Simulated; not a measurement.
# SeEu2, PBE +U: a self-consistent calculation at fixed positions

Program: an electronic-structure code (development build), plane waves with its own PAW datasets. The cell is a known structure type with other elements put in, then strained and with its atoms displaced. It was generated, and needn't be a real material.

## Input

Lengths are in Å, energies in eV and positions fractional. Keys for the starting density, mixing and convergence are left out.

```yaml
crystal:
  lattice:
    - [0.060124, 3.760111, 3.739998]
    - [3.80253, 0.053596, 3.746526]
    - [3.823687, 3.787795, 0.03244]
  atoms:
    - { symbol: Se, position: [0.004772, 0.952902, 0.051771] }
    - { symbol: Eu, position: [0.272188, 0.197103, 0.232643] }
    - { symbol: Eu, position: [0.763783, 0.767677, 0.738993] }
kpoints:
  mp_grid: { grid: [4, 4, 4], shift: [0.0, 0.5, 0.0] }
magnetization:
  spin_polarized: false
scf:
  occupations: { method: fermi_dirac }
hamiltonian:
  pseudopotentials: { kind: paw }
  xc: pbe
  hubbard:
    projectors: all-electron-ortho-atomic
    sites: [{ species: Eu, l: f, u_eff: 7.28 }]
basis:
  ecutwfc: 420
```

## Result

- Free energy: -22986.6552 eV per cell, -7662.2184 eV per atom (its zero depends on the PAW datasets)
- Energy extrapolated to zero smearing: -22986.5130 eV per cell
- Valence electrons: 50
- k-points at the start of the run: 32
- Spin: not polarised

Electrons near each atom are the smooth valence density's integral over a sphere (radii in Å: Se 1.40, Eu 1.40). The spheres may overlap, only waves up to 11 Å⁻¹ are summed, and the values aren't ionic charges.

| Atom | Electrons |
|---|---|
| Se 1 | 14.97 |
| Eu 2 | 14.62 |
| Eu 3 | 14.62 |

Eigenvalues of the Hubbard occupation matrices (for one spin):

- Eu 2 4f: 0.00 0.00 0.00 0.13 1.00 1.00 1.00
- Eu 3 4f: 0.00 0.00 0.00 0.13 1.00 1.00 1.00

Long-wave Fourier components of the smooth valence density, as its integral over the cell times exp(-iG·r), in electrons:

| h k l | d, Å | Re | Im |
|---|---|---|---|
| 1 1 1 | 4.389 | 7.75 | -1.24 |
| 0 0 1 | 4.338 | 12.8 | -4.13 |
| 0 1 0 | 4.306 | 17.8 | 4.39 |
| 1 0 0 | 4.297 | 12.3 | -0.31 |
| 0 1 1 | 3.782 | -9.13 | -4.79 |
| 1 0 1 | 3.746 | -10.9 | -3.83 |
| 1 1 0 | 3.727 | -10.1 | 3.34 |
| 1 1 2 | 2.691 | 25.8 | -0.87 |
| 1 2 1 | 2.668 | 24.9 | 5.37 |
| 2 1 1 | 2.651 | 26.5 | -1.33 |
| 1 0 -1 | 2.641 | 26.0 | -0.48 |
| 1 -1 0 | 2.634 | 25.3 | -6.79 |
| 0 1 -1 | 2.633 | 24.5 | 6.14 |
| 1 2 2 | 2.297 | 14.8 | 0.98 |

This state isn't known to be the ground state.
